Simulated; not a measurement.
# P4C2Si2, r2SCAN: a self-consistent calculation at fixed positions

Program: an electronic-structure code (development build), plane waves with its own PAW datasets. The cell is a known structure type with other elements put in, at an estimated volume, with no exact symmetry. It was generated, and needn't be a real material.

## Input

Lengths are in Å, energies in eV and positions fractional. Keys for the starting density, mixing and convergence are left out.

```yaml
crystal:
  lattice:
    - [0.06766694, 5.57663965, -0.04993784]
    - [5.56032457, 0.06766694, -0.0081126]
    - [2.8211527, 2.8662124, -4.96931585]
  atoms:
    - { symbol: P, position: [0.436894, 0.42036, 0.659666] }
    - { symbol: P, position: [0.642026, 0.083402, 0.243165] }
    - { symbol: P, position: [0.870264, 0.907794, 0.737044] }
    - { symbol: P, position: [0.178981, 0.598555, 0.25689] }
    - { symbol: C, position: [0.535416, 0.526689, 0.963646] }
    - { symbol: C, position: [0.264937, 0.749948, 0.488563] }
    - { symbol: Si, position: [0.989388, 0.991836, 0.99098] }
    - { symbol: Si, position: [0.788177, 0.234762, 0.509304] }
kpoints:
  mp_grid: { grid: [4, 4, 4], shift: [0.5, 0.5, 0.5] }
magnetization:
  spin_polarized: false
scf:
  occupations: { method: gaussian, width: 0.2104 }
  lower_state_search: "off"
hamiltonian:
  pseudopotentials: { kind: paw }
  xc: r2scan
basis:
  ecutwfc: 500
```

## Result

- Free energy: -4807.7321 eV per cell, -600.9665 eV per atom (its zero depends on the PAW datasets)
- Energy extrapolated to zero smearing: -4807.6989 eV per cell
- Valence electrons: 36
- k-points at the start of the run: 32
- Spin: not polarised

Electrons near each atom are the smooth valence density's integral over a sphere (radii in Å: P 1.39, C 1.06, Si 1.40). The spheres may overlap, only waves up to 11 Å⁻¹ are summed, and the values aren't ionic charges.

| Atom | Electrons |
|---|---|
| P 1 | 4.40 |
| P 2 | 4.49 |
| P 3 | 4.85 |
| P 4 | 4.36 |
| C 5 | 3.19 |
| C 6 | 3.31 |
| Si 7 | 3.45 |
| Si 8 | 3.84 |

Long-wave Fourier components of the smooth valence density, as its integral over the cell times exp(-iG·r), in electrons:

| h k l | d, Å | Re | Im |
|---|---|---|---|
| 0 0 1 | 4.940 | -2.16 | 0.31 |
| 1 0 1 | 4.893 | -1.95 | 2.27 |
| 0 1 1 | 4.850 | 0.67 | -0.09 |
| 0 1 0 | 4.839 | -0.44 | 1.89 |
| 1 0 0 | 4.819 | -1.90 | 0.81 |
| 1 1 1 | 3.985 | -0.17 | 0.86 |
| 1 -1 0 | 3.889 | 0.55 | 3.31 |
| 1 1 2 | 3.124 | 7.64 | -7.01 |
| 1 1 0 | 3.080 | 8.16 | 5.82 |
| 1 -1 1 | 3.072 | 6.64 | 6.55 |
| 1 -1 -1 | 3.040 | 4.14 | -7.63 |
| 1 0 2 | 2.858 | -1.03 | -1.10 |
| 0 1 2 | 2.837 | -2.91 | 0.78 |
| 0 1 -1 | 2.830 | -0.61 | -0.30 |

This state isn't known to be the ground state.
